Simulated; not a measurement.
# S8Pd2, r2SCAN: a self-consistent calculation at fixed positions

Program: an electronic-structure code (development build), plane waves with its own PAW datasets. The cell is a known structure type with other elements put in, at an estimated volume. It was generated, and needn't be a real material.

## Input

Lengths are in Å, energies in eV and positions fractional. Keys for the starting density, mixing and convergence are left out.

```yaml
crystal:
  lattice:
    - [0.0, 5.571425, 3.514098]
    - [0.0, -5.571425, 3.514098]
    - [5.631119, 0.0, -3.514098]
  atoms:
    - { symbol: S, position: [0.289, 0.025, 0.314] }
    - { symbol: S, position: [0.711, 0.975, 0.686] }
    - { symbol: S, position: [0.725, 0.961, 0.186] }
    - { symbol: S, position: [0.775, 0.539, 0.814] }
    - { symbol: S, position: [0.788, 0.506, 0.316] }
    - { symbol: S, position: [0.19, 0.472, 0.684] }
    - { symbol: S, position: [0.222, 0.44, 0.184] }
    - { symbol: S, position: [0.256, 0.038, 0.816] }
    - { symbol: Pd, position: [0.995, 0.995, 0.0] }
    - { symbol: Pd, position: [0.745, 0.245, 0.5] }
kpoints:
  mp_grid: { grid: [4, 4, 3], shift: [0.0, 0.0, 0.0] }
magnetization:
  spin_polarized: false
scf:
  occupations: { method: tetrahedron }
  lower_state_search: "off"
hamiltonian:
  pseudopotentials: { kind: paw }
  xc: r2scan
basis:
  ecutwfc: 500
```

## Result

- Free energy: -21210.2358 eV per cell, -2121.0236 eV per atom (its zero depends on the PAW datasets)
- Valence electrons: 84
- k-points at the start of the run: 17
- Spin: not polarised

Electrons near each atom are the smooth valence density's integral over a sphere (radii in Å: S 1.32, Pd 1.40). The spheres may overlap, only waves up to 11 Å⁻¹ are summed, and the values aren't ionic charges.

| Atom | Electrons |
|---|---|
| S 1 | 5.15 |
| S 2 | 5.15 |
| S 3 | 5.15 |
| S 4 | 5.15 |
| S 5 | 4.90 |
| S 6 | 4.90 |
| S 7 | 4.90 |
| S 8 | 4.90 |
| Pd 9 | 17.65 |
| Pd 10 | 17.65 |

Long-wave Fourier components of the smooth valence density, as its integral over the cell times exp(-iG·r), in electrons:

| h k l | d, Å | Re | Im |
|---|---|---|---|
| 0 1 0 | 5.257 | 15.9 | -15.9 |
| 0 1 -1 | 5.257 | 15.9 | 15.9 |
| 1 0 0 | 5.257 | 15.9 | 15.9 |
| 1 0 -1 | 5.257 | 15.9 | -15.9 |
| 1 -1 -1 | 3.961 | 28.9 | 0.00 |
| 1 -1 1 | 3.961 | 28.9 | 0.00 |
| 0 1 1 | 3.174 | 11.1 | 12.2 |
| 0 1 -2 | 3.174 | 12.2 | -11.1 |
| 1 0 1 | 3.174 | 12.2 | -11.1 |
| 1 0 -2 | 3.174 | 11.1 | 12.2 |
| 1 -2 0 | 3.153 | 12.1 | -11.8 |
| 1 -2 1 | 3.153 | 11.8 | 12.1 |
| 2 -1 0 | 3.153 | 11.8 | -12.1 |
| 2 -1 -1 | 3.153 | 12.1 | 11.8 |

This state isn't known to be the ground state.
